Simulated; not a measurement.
# As6AuSn, a composed functional: a self-consistent calculation at fixed positions

Program: an electronic-structure code (development build), plane waves with its own PAW datasets. The cell is a known structure type with other elements put in, at an estimated volume. It was generated, and needn't be a real material.

## Input

Lengths are in Å, energies in eV and positions fractional. Keys for the starting density, mixing and convergence are left out.

```yaml
crystal:
  lattice:
    - [6.123189, 0.0, 0.0]
    - [-2.975759, 5.417351, 0.0]
    - [0.080964, -3.230735, 5.785331]
  atoms:
    - { symbol: As, position: [0.2508, 0.8537, 0.7367] }
    - { symbol: As, position: [0.7492, 0.1463, 0.2633] }
    - { symbol: As, position: [0.5758, 0.4399, 0.7232] }
    - { symbol: As, position: [0.4242, 0.5601, 0.2768] }
    - { symbol: As, position: [0.8644, 0.1243, 0.7376] }
    - { symbol: As, position: [0.1356, 0.8757, 0.2624] }
    - { symbol: Au, position: [0.0, 0.0, 0.0] }
    - { symbol: Sn, position: [0.5, 0.0, 0.5] }
kpoints:
  mp_grid: { grid: [4, 4, 3], shift: [0.5, 0.5, 0.0] }
magnetization:
  spin_polarized: false
scf:
  occupations: { method: fermi_dirac }
  lower_state_search: "off"
hamiltonian:
  pseudopotentials: { kind: paw }
  xc: { exchange: { b88: 0.74, slater: 0.26 }, correlation: pbe }
basis:
  ecutwfc: 420
```

## Result

- Free energy: -48055.3983 eV per cell, -6006.9248 eV per atom (its zero depends on the PAW datasets)
- Energy extrapolated to zero smearing: -48055.3058 eV per cell
- Valence electrons: 123
- k-points at the start of the run: 24
- Spin: not polarised

Electrons near each atom are the smooth valence density's integral over a sphere (radii in Å: As 1.40, Au 1.40, Sn 1.40). The spheres may overlap, only waves up to 11 Å⁻¹ are summed, and the values aren't ionic charges.

| Atom | Electrons |
|---|---|
| As 1 | 14.00 |
| As 2 | 14.00 |
| As 3 | 13.93 |
| As 4 | 13.93 |
| As 5 | 14.00 |
| As 6 | 14.00 |
| Au 7 | 18.07 |
| Sn 8 | 13.44 |

Long-wave Fourier components of the smooth valence density, as its integral over the cell times exp(-iG·r), in electrons:

| h k l | d, Å | Re | Im |
|---|---|---|---|
| 0 0 1 | 5.785 | -4.00 | 0.00 |
| 1 0 0 | 5.198 | -1.43 | 0.00 |
| 1 -1 0 | 5.081 | -0.59 | 0.00 |
| 0 1 -1 | 5.067 | -1.10 | 0.00 |
| 0 1 0 | 4.730 | 35.8 | 0.00 |
| 1 -1 1 | 4.495 | 33.2 | 0.00 |
| 1 0 -1 | 4.456 | 32.9 | 0.00 |
| 1 0 1 | 3.462 | 19.8 | 0.00 |
| 1 -1 -1 | 3.377 | 13.5 | 0.00 |
| 0 1 -2 | 3.280 | 14.4 | 0.00 |
| 1 1 -1 | 3.125 | 1.13 | 0.00 |
| 1 -2 1 | 3.086 | -13.6 | 0.00 |
| 2 -1 0 | 3.060 | -12.7 | 0.00 |
| 0 1 1 | 3.012 | 10.0 | 0.00 |

This state isn't known to be the ground state.
